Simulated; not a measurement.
# V2Ni6, PBE: a self-consistent calculation at fixed positions

Program: an electronic-structure code (development build), plane waves with its own PAW datasets. The cell is a known structure type with other elements put in, then strained and with its atoms displaced. It was generated, and needn't be a real material.

## Input

Lengths are in Å, energies in eV and positions fractional. Keys for the starting density, mixing and convergence are left out.

```yaml
crystal:
  lattice:
    - [2.495449, 4.41823, -0.032285]
    - [-2.588194, 4.471776, 0.044907]
    - [-0.061545, 0.00581, 4.26929]
  atoms:
    - { symbol: V, position: [0.378455, 0.309721, 0.286148] }
    - { symbol: V, position: [0.610731, 0.667458, 0.790417] }
    - { symbol: Ni, position: [0.849708, 0.869536, 0.266411] }
    - { symbol: Ni, position: [0.16903, 0.638025, 0.78716] }
    - { symbol: Ni, position: [0.31594, 0.816826, 0.246994] }
    - { symbol: Ni, position: [0.143295, 0.17325, 0.714379] }
    - { symbol: Ni, position: [0.861724, 0.306567, 0.226148] }
    - { symbol: Ni, position: [0.665548, 0.229791, 0.759727] }
kpoints:
  mp_grid: { grid: [4, 4, 4], shift: [0.0, 0.5, 0.5] }
magnetization:
  spin_polarized: false
scf:
  occupations: { method: gaussian, width: 0.0103 }
  lower_state_search: "off"
hamiltonian:
  pseudopotentials: { kind: paw }
  xc: pbe
basis:
  ecutwfc: 420
```

## Result

- Free energy: -40863.0407 eV per cell, -5107.8801 eV per atom (its zero depends on the PAW datasets)
- Energy extrapolated to zero smearing: -40863.0406 eV per cell
- Valence electrons: 134
- k-points at the start of the run: 32
- Spin: not polarised

Electrons near each atom are the smooth valence density's integral over a sphere (radii in Å: V 1.40, Ni 1.38). The spheres may overlap, only waves up to 11 Å⁻¹ are summed, and the values aren't ionic charges.

| Atom | Electrons |
|---|---|
| V 1 | 12.41 |
| V 2 | 12.51 |
| Ni 3 | 17.90 |
| Ni 4 | 17.94 |
| Ni 5 | 17.98 |
| Ni 6 | 17.90 |
| Ni 7 | 18.03 |
| Ni 8 | 18.18 |

Long-wave Fourier components of the smooth valence density, as the integral over the cell of the density times exp(-iG·r), in electrons:

| h k l | d, Å | Re | Im |
|---|---|---|---|
| 0 1 0 | 4.452 | 1.78 | -7.07 |
| 1 1 0 | 4.444 | 21.1 | -0.56 |
| 1 0 0 | 4.372 | 6.98 | -2.67 |
| 0 0 1 | 4.268 | 2.38 | -0.66 |
| 0 1 1 | 3.123 | 5.06 | -6.82 |
| 1 0 -1 | 3.092 | -9.06 | 6.94 |
| 1 1 1 | 3.082 | 3.26 | -2.44 |
| 1 1 -1 | 3.075 | 6.47 | 0.53 |
| 0 1 -1 | 3.040 | -15.7 | 17.1 |
| 1 0 1 | 3.018 | 7.75 | -0.50 |
| 1 2 0 | 2.583 | -12.4 | -2.77 |
| 1 -1 0 | 2.541 | -9.79 | 5.05 |
| 2 1 0 | 2.537 | -9.98 | 4.06 |
| 1 2 1 | 2.227 | 18.4 | -5.52 |

This state isn't known to be the ground state. Spin polarisation was switched off, and a magnetic state may lie much lower.
